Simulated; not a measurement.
# Al8Cu4Mg4, a composed functional: a self-consistent calculation at fixed positions

Program: an electronic-structure code (development build), plane waves with its own PAW datasets. The cell is a slab in vacuum. It was generated, and needn't be a real material.

## Input

Lengths are in Å, energies in eV and positions fractional. Keys for the starting density, mixing and convergence are left out.

```yaml
crystal:
  lattice:
    - [4.036079, 0.0, 0.0]
    - [-0.103645, -7.158849, 0.0]
    - [0.0, 0.0, 19.639896]
  atoms:
    - { symbol: Al, position: [0.394323, 0.950198, 0.114244] }
    - { symbol: Al, position: [0.884034, 0.937196, 0.35704] }
    - { symbol: Al, position: [0.889623, 0.431098, 0.216426] }
    - { symbol: Al, position: [0.392768, 0.447151, 0.4592] }
    - { symbol: Al, position: [0.890934, 0.04876, 0.215936] }
    - { symbol: Al, position: [0.396202, 0.054254, 0.454182] }
    - { symbol: Al, position: [0.391435, 0.554976, 0.119612] }
    - { symbol: Al, position: [0.889248, 0.544503, 0.354511] }
    - { symbol: Cu, position: [0.895712, 0.741248, 0.156861] }
    - { symbol: Cu, position: [0.416111, 0.736438, 0.394853] }
    - { symbol: Cu, position: [0.382395, 0.249344, 0.181999] }
    - { symbol: Cu, position: [0.912614, 0.238623, 0.419879] }
    - { symbol: Mg, position: [0.893066, 0.756476, 0.017976] }
    - { symbol: Mg, position: [0.389067, 0.741972, 0.25454] }
    - { symbol: Mg, position: [0.898867, 0.252592, 0.08341] }
    - { symbol: Mg, position: [0.39327, 0.242003, 0.316541] }
kpoints:
  mp_grid: { grid: [5, 3, 1], shift: [0.0, 0.5, 0.0] }
magnetization:
  spin_polarized: false
scf:
  occupations: { method: fermi_dirac }
  lower_state_search: "off"
hamiltonian:
  pseudopotentials: { kind: paw }
  xc:
    exchange: { pbe: { weight: 1.0, kappa: 0.457, mu: 0.2486 } }
    correlation: lda
basis:
  ecutwfc: 420
```

## Result

- Free energy: -38786.2053 eV per cell, -2424.1378 eV per atom (its zero depends on the PAW datasets)
- Energy extrapolated to zero smearing: -38786.0772 eV per cell
- Valence electrons: 140
- k-points at the start of the run: 8
- Spin: not polarised

Electrons near each atom are the smooth valence density's integral over a sphere (radii in Å: Al 1.40, Cu 1.40, Mg 1.40). The spheres may overlap, only waves up to 11 Å⁻¹ are summed, and the values aren't ionic charges.

| Atom | Electrons |
|---|---|
| Al 1 | 2.08 |
| Al 2 | 2.13 |
| Al 3 | 2.24 |
| Al 4 | 1.97 |
| Al 5 | 2.20 |
| Al 6 | 2.01 |
| Al 7 | 2.14 |
| Al 8 | 2.13 |
| Cu 9 | 18.81 |
| Cu 10 | 18.72 |
| Cu 11 | 18.88 |
| Cu 12 | 18.75 |
| Mg 13 | 8.78 |
| Mg 14 | 8.92 |
| Mg 15 | 8.85 |
| Mg 16 | 8.94 |

Long-wave Fourier components of the smooth valence density, as its integral over the cell times exp(-iG·r), in electrons:

| h k l | d, Å | Re | Im |
|---|---|---|---|
| 0 0 1 | 19.640 | -2.77 | -94.2 |
| 0 0 2 | 9.820 | -7.80 | 0.19 |
| 0 1 0 | 7.159 | -0.91 | -0.20 |
| 0 1 1 | 6.726 | -1.84 | 10.9 |
| 0 1 -1 | 6.726 | 1.40 | 8.66 |
| 0 0 3 | 6.547 | -14.9 | -37.6 |
| 0 1 2 | 5.785 | 2.40 | 1.77 |
| 0 1 -2 | 5.785 | -0.12 | 0.21 |
| 0 0 4 | 4.910 | -28.3 | 35.5 |
| 0 1 3 | 4.831 | -2.30 | 9.66 |
| 0 1 -3 | 4.831 | 4.26 | 9.99 |
| 0 1 4 | 4.049 | 4.16 | 0.58 |
| 0 1 -4 | 4.049 | -1.80 | 1.64 |
| 1 0 0 | 4.036 | 0.91 | -0.97 |

This state isn't known to be the ground state.
